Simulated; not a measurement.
# Rh6Mn3Sn3, r2SCAN: a self-consistent calculation at fixed positions

Program: an electronic-structure code (development build), plane waves with its own PAW datasets. The cell is a slab in vacuum. It was generated, and needn't be a real material.

## Input

Lengths are in Å, energies in eV and positions fractional. Keys for the starting density, mixing and convergence are left out.

```yaml
crystal:
  lattice:
    - [4.401238, 0.0, 0.0]
    - [0.334934, 6.0569, 0.0]
    - [0.0, 0.0, 21.51315536]
  atoms:
    - { symbol: Rh, position: [0.688533, 0.490477, 0.40063527] }
    - { symbol: Rh, position: [0.160818, 0.006335, 0.50170843] }
    - { symbol: Rh, position: [0.659795, 0.480026, 0.59588539] }
    - { symbol: Rh, position: [0.769845, 0.980166, 0.39510708] }
    - { symbol: Rh, position: [0.179121, 0.493353, 0.50876437] }
    - { symbol: Rh, position: [0.682895, 0.964189, 0.60489292] }
    - { symbol: Mn, position: [0.206349, 0.266823, 0.39592789] }
    - { symbol: Mn, position: [0.689301, 0.744482, 0.49441922] }
    - { symbol: Mn, position: [0.178209, 0.266496, 0.60070427] }
    - { symbol: Sn, position: [0.244692, 0.726561, 0.39529212] }
    - { symbol: Sn, position: [0.699325, 0.258675, 0.48979961] }
    - { symbol: Sn, position: [0.192784, 0.733882, 0.59893614] }
kpoints:
  mp_grid: { grid: [4, 3, 1], shift: [0.5, 0.0, 0.0] }
magnetization:
  spin_polarized: false
scf:
  occupations: { method: fermi_dirac }
  lower_state_search: "off"
hamiltonian:
  pseudopotentials: { kind: paw }
  xc: r2scan
efield:
  axis: 3
  dipole_correction: true
  amplitude: 0.078
basis:
  ecutwfc: 500
```

## Result

- Free energy: -68310.5892 eV per cell, -5692.5491 eV per atom (its zero depends on the PAW datasets)
- Energy extrapolated to zero smearing: -68310.2061 eV per cell
- Valence electrons: 189
- k-points at the start of the run: 6
- Spin: not polarised

Electrons near each atom are the smooth valence density's integral over a sphere (radii in Å: Rh 1.40, Mn 1.40, Sn 1.40). The spheres may overlap, only waves up to 11 Å⁻¹ are summed, and the values aren't ionic charges.

| Atom | Electrons |
|---|---|
| Rh 1 | 16.58 |
| Rh 2 | 16.40 |
| Rh 3 | 16.36 |
| Rh 4 | 16.27 |
| Rh 5 | 16.61 |
| Rh 6 | 16.16 |
| Mn 7 | 14.31 |
| Mn 8 | 14.55 |
| Mn 9 | 14.42 |
| Sn 10 | 12.52 |
| Sn 11 | 12.71 |
| Sn 12 | 12.62 |

Long-wave Fourier components of the smooth valence density, as its integral over the cell times exp(-iG·r), in electrons:

| h k l | d, Å | Re | Im |
|---|---|---|---|
| 0 0 1 | 21.513 | -162 | -1.27 |
| 0 0 2 | 10.757 | 95.2 | 1.27 |
| 0 0 3 | 7.171 | -18.2 | 0.27 |
| 0 1 0 | 6.057 | -7.27 | -0.31 |
| 0 1 1 | 5.830 | 6.18 | 0.22 |
| 0 1 -1 | 5.830 | 7.31 | 0.30 |
| 0 0 4 | 5.378 | -36.3 | -2.39 |
| 0 1 2 | 5.278 | -4.13 | 0.64 |
| 0 1 -2 | 5.278 | -6.10 | -0.46 |
| 0 1 3 | 4.627 | 1.19 | -2.68 |
| 0 1 -3 | 4.627 | 3.53 | 0.59 |
| 1 0 0 | 4.394 | 1.66 | 4.33 |
| 1 0 1 | 4.306 | -0.21 | -4.78 |
| 1 0 -1 | 4.306 | -4.22 | -1.38 |

This state isn't known to be the ground state.
